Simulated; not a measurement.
# Ru2Ge2Nd, PBE: a self-consistent calculation at fixed positions

Program: an electronic-structure code (development build), plane waves with its own PAW datasets. The cell is strained, with displaced atoms. It was generated, and needn't be a real material.

## Input

Lengths are in Å, energies in eV and positions fractional. Keys for the starting density, mixing and convergence are left out.

```yaml
crystal:
  lattice:
    - [0.117805, 4.334631, -0.063601]
    - [4.243451, 0.117805, -0.049]
    - [2.237604, 2.30017, -5.092917]
  atoms:
    - { symbol: Ru, position: [0.759267, 0.3053, 0.494906] }
    - { symbol: Ru, position: [0.234727, 0.751192, 0.474852] }
    - { symbol: Ge, position: [0.367212, 0.423958, 0.208222] }
    - { symbol: Ge, position: [0.677793, 0.608564, 0.731254] }
    - { symbol: Nd, position: [0.923815, 0.944014, 0.062321] }
kpoints:
  mp_grid: { grid: [5, 5, 4], shift: [0.5, 0.5, 0.0] }
magnetization:
  spin_polarized: true
scf:
  occupations: { method: fermi_dirac, width: 0.0467 }
hamiltonian:
  pseudopotentials: { kind: paw }
  xc: pbe
basis:
  ecutwfc: 420
```

## Result

- Free energy: -27679.3534 eV per cell, -5535.8707 eV per atom (its zero depends on the PAW datasets)
- Energy extrapolated to zero smearing: -27679.3384 eV per cell
- Valence electrons: 74
- k-points at the start of the run: 51
- Spin: collinear
- Total spin moment of the cell: about 3.1 μB

Electrons near each atom are the smooth valence density's integral over a sphere (radii in Å: Ru 1.40, Ge 1.40, Nd 1.40). The spheres may overlap, only waves up to 11 Å⁻¹ are summed, and the values aren't ionic charges. The spin moments are the program's own, from other spheres that don't overlap.

| Atom | Electrons | Spin moment, μB |
|---|---|---|
| Ru 1 | 15.37 | -0.06 |
| Ru 2 | 15.35 | -0.05 |
| Ge 3 | 13.43 | 0.00 |
| Ge 4 | 13.71 | 0.00 |
| Nd 5 | 11.63 | 3.09 |

Long-wave Fourier components of the smooth valence density, as the integral over the cell of the density times exp(-iG·r), in electrons:

| h k l | d, Å | Re | Im |
|---|---|---|---|
| 0 0 1 | 5.034 | -15.2 | -6.16 |
| 1 0 1 | 4.018 | -13.8 | -0.55 |
| 0 1 1 | 3.937 | 0.86 | -1.97 |
| 1 0 0 | 3.936 | -2.69 | 5.79 |
| 0 1 0 | 3.876 | -14.2 | 5.57 |
| 1 1 1 | 3.114 | 6.89 | 3.12 |
| 1 -1 0 | 2.949 | 5.42 | -3.65 |
| 1 1 2 | 2.692 | 24.1 | 1.09 |
| 1 0 2 | 2.689 | 16.5 | 0.93 |
| 0 1 2 | 2.659 | 12.9 | 1.30 |
| 1 0 -1 | 2.616 | 16.4 | -0.41 |
| 1 1 0 | 2.606 | 19.9 | 1.30 |
| 0 1 -1 | 2.604 | 13.9 | 0.65 |
| 1 -1 1 | 2.549 | 28.4 | 4.58 |

This state isn't known to be the ground state. An open f shell has many self-consistent states, and a run often ends in a higher one.
